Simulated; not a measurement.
# Dy3Ga3Pd3, PBE: a self-consistent calculation at fixed positions

Program: an electronic-structure code (development build), plane waves with its own PAW datasets. The cell is a known structure type with other elements put in, then strained and with its atoms displaced. It was generated, and needn't be a real material.

## Input

Lengths are in Å, energies in eV and positions fractional. Keys for the starting density, mixing and convergence are left out.

```yaml
crystal:
  lattice:
    - [3.621407, 6.256185, 0.07747]
    - [-3.68581, 6.293368, 0.081182]
    - [-0.001884, 0.046502, 3.712334]
  atoms:
    - { symbol: Dy, position: [0.566666, 0.37375, 0.442041] }
    - { symbol: Dy, position: [0.429653, 0.992854, 0.536715] }
    - { symbol: Dy, position: [0.982198, 0.616778, 0.498774] }
    - { symbol: Ga, position: [0.222715, 0.782428, 0.04523] }
    - { symbol: Ga, position: [0.78389, 0.01478, 0.012536] }
    - { symbol: Ga, position: [0.992172, 0.262409, 0.952855] }
    - { symbol: Pd, position: [0.002853, 0.004748, 0.435361] }
    - { symbol: Pd, position: [0.356997, 0.318477, 0.932108] }
    - { symbol: Pd, position: [0.635827, 0.712987, 0.012533] }
kpoints:
  mp_grid: { grid: [3, 3, 5], shift: [0.0, 0.5, 0.5] }
magnetization:
  spin_polarized: false
scf:
  occupations: { method: fermi_dirac }
  lower_state_search: "off"
hamiltonian:
  pseudopotentials: { kind: paw }
  xc: pbe
basis:
  ecutwfc: 420
```

## Result

- Free energy: -64077.5173 eV per cell, -7119.7241 eV per atom (its zero depends on the PAW datasets)
- Energy extrapolated to zero smearing: -64076.3946 eV per cell
- Valence electrons: 153
- k-points at the start of the run: 23
- Spin: not polarised

Electrons near each atom are the smooth valence density's integral over a sphere (radii in Å: Dy 1.40, Ga 1.40, Pd 1.40). The spheres may overlap, only waves up to 11 Å⁻¹ are summed, and the values aren't ionic charges.

| Atom | Electrons |
|---|---|
| Dy 1 | 18.15 |
| Dy 2 | 18.17 |
| Dy 3 | 17.99 |
| Ga 4 | 12.37 |
| Ga 5 | 12.45 |
| Ga 6 | 12.02 |
| Pd 7 | 17.85 |
| Pd 8 | 17.57 |
| Pd 9 | 17.43 |

Long-wave Fourier components of the smooth valence density, as its integral over the cell times exp(-iG·r), in electrons:

| h k l | d, Å | Re | Im |
|---|---|---|---|
| 0 1 0 | 6.342 | 11.1 | -0.71 |
| 1 0 0 | 6.286 | -2.85 | 1.35 |
| 1 1 0 | 6.273 | 0.90 | 8.07 |
| 0 0 1 | 3.711 | 0.68 | -3.46 |
| 1 -1 0 | 3.654 | 10.9 | -10.4 |
| 1 2 0 | 3.646 | 20.2 | -20.0 |
| 2 1 0 | 3.614 | 14.1 | 1.84 |
| 1 1 1 | 3.230 | -0.18 | -22.7 |
| 0 1 1 | 3.222 | 4.59 | -1.41 |
| 1 0 1 | 3.213 | 1.86 | -3.39 |
| 0 1 -1 | 3.185 | -9.87 | 2.34 |
| 1 0 -1 | 3.179 | -9.75 | 4.21 |
| 0 2 0 | 3.171 | -1.13 | 7.78 |
| 1 1 -1 | 3.160 | -2.17 | 10.5 |

This state isn't known to be the ground state.
